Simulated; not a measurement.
# Au8Pb4P8, r2SCAN: a self-consistent calculation at fixed positions

Program: an electronic-structure code (development build), plane waves with its own PAW datasets. The cell is a slab in vacuum. It was generated, and needn't be a real material.

## Input

Lengths are in Å, energies in eV and positions fractional. Keys for the starting density, mixing and convergence are left out.

```yaml
crystal:
  lattice:
    - [11.537514, 0.0, 0.0]
    - [-0.452338, -5.776351, 0.0]
    - [0.0, 0.0, 22.57106488]
  atoms:
    - { symbol: Au, position: [0.762449, 0.560873, 0.37658835] }
    - { symbol: Au, position: [0.6705, 0.659661, 0.50943219] }
    - { symbol: Au, position: [0.251191, 0.46334, 0.38496208] }
    - { symbol: Au, position: [0.169354, 0.594238, 0.52305004] }
    - { symbol: Au, position: [0.983218, 0.0251, 0.38966258] }
    - { symbol: Au, position: [0.934667, 0.159335, 0.51450861] }
    - { symbol: Au, position: [0.447424, 0.070208, 0.44447178] }
    - { symbol: Au, position: [0.403506, 0.183861, 0.57918789] }
    - { symbol: Pb, position: [0.72523, 0.09658, 0.40775084] }
    - { symbol: Pb, position: [0.667191, 0.236543, 0.54448342] }
    - { symbol: Pb, position: [0.171664, 0.08553, 0.47423028] }
    - { symbol: Pb, position: [0.119247, 0.204178, 0.6057552] }
    - { symbol: P, position: [0.948352, 0.6424, 0.39916647] }
    - { symbol: P, position: [0.850133, 0.744163, 0.53200951] }
    - { symbol: P, position: [0.42209, 0.436064, 0.41738598] }
    - { symbol: P, position: [0.384182, 0.59803, 0.5535879] }
    - { symbol: P, position: [0.985212, 0.51785, 0.4870801] }
    - { symbol: P, position: [0.920535, 0.653689, 0.62341165] }
    - { symbol: P, position: [0.492465, 0.734764, 0.48249383] }
    - { symbol: P, position: [0.414005, 0.824258, 0.6066723] }
kpoints:
  mp_grid: { grid: [2, 3, 1], shift: [0.0, 0.0, 0.0] }
magnetization:
  spin_polarized: false
scf:
  occupations: { method: fermi_dirac }
  lower_state_search: "off"
hamiltonian:
  pseudopotentials: { kind: paw }
  xc: r2scan
efield:
  axis: 3
  dipole_correction: true
  amplitude: -0.101
basis:
  ecutwfc: 500
```

## Result

- Free energy: -159054.9682 eV per cell, -7952.7484 eV per atom (its zero depends on the PAW datasets)
- Energy extrapolated to zero smearing: -159054.8122 eV per cell
- Valence electrons: 248
- k-points at the start of the run: 4
- Spin: not polarised

Electrons near each atom are the smooth valence density's integral over a sphere (radii in Å: Au 1.40, Pb 1.40, P 1.39). The spheres may overlap, only waves up to 11 Å⁻¹ are summed, and the values aren't ionic charges.

| Atom | Electrons |
|---|---|
| Au 1 | 17.91 |
| Au 2 | 18.32 |
| Au 3 | 17.92 |
| Au 4 | 17.96 |
| Au 5 | 17.90 |
| Au 6 | 18.05 |
| Au 7 | 18.11 |
| Au 8 | 18.01 |
| Pb 9 | 11.93 |
| Pb 10 | 11.98 |
| Pb 11 | 11.97 |
| Pb 12 | 11.88 |
| P 13 | 5.01 |
| P 14 | 4.99 |
| P 15 | 5.05 |
| P 16 | 5.41 |
| P 17 | 5.18 |
| P 18 | 4.09 |
| P 19 | 5.26 |
| P 20 | 5.30 |

Long-wave Fourier components of the smooth valence density, as its integral over the cell times exp(-iG·r), in electrons:

| h k l | d, Å | Re | Im |
|---|---|---|---|
| 0 0 1 | 22.571 | -216 | -24.1 |
| 1 0 0 | 11.502 | 11.0 | -3.24 |
| 0 0 2 | 11.286 | 138 | 32.8 |
| 1 0 1 | 10.248 | 5.97 | -4.69 |
| 1 0 -1 | 10.248 | -20.0 | 11.0 |
| 1 0 2 | 8.056 | -20.0 | 9.02 |
| 1 0 -2 | 8.056 | 16.8 | -13.4 |
| 0 0 3 | 7.524 | -49.4 | -20.2 |
| 1 0 3 | 6.296 | 20.7 | -8.72 |
| 1 0 -3 | 6.296 | -5.49 | 7.23 |
| 0 1 0 | 5.776 | 2.67 | -29.7 |
| 2 0 0 | 5.751 | -10.7 | 2.34 |
| 0 0 4 | 5.643 | -11.9 | -7.04 |
| 0 1 1 | 5.596 | 0.28 | 30.8 |

This state isn't known to be the ground state.
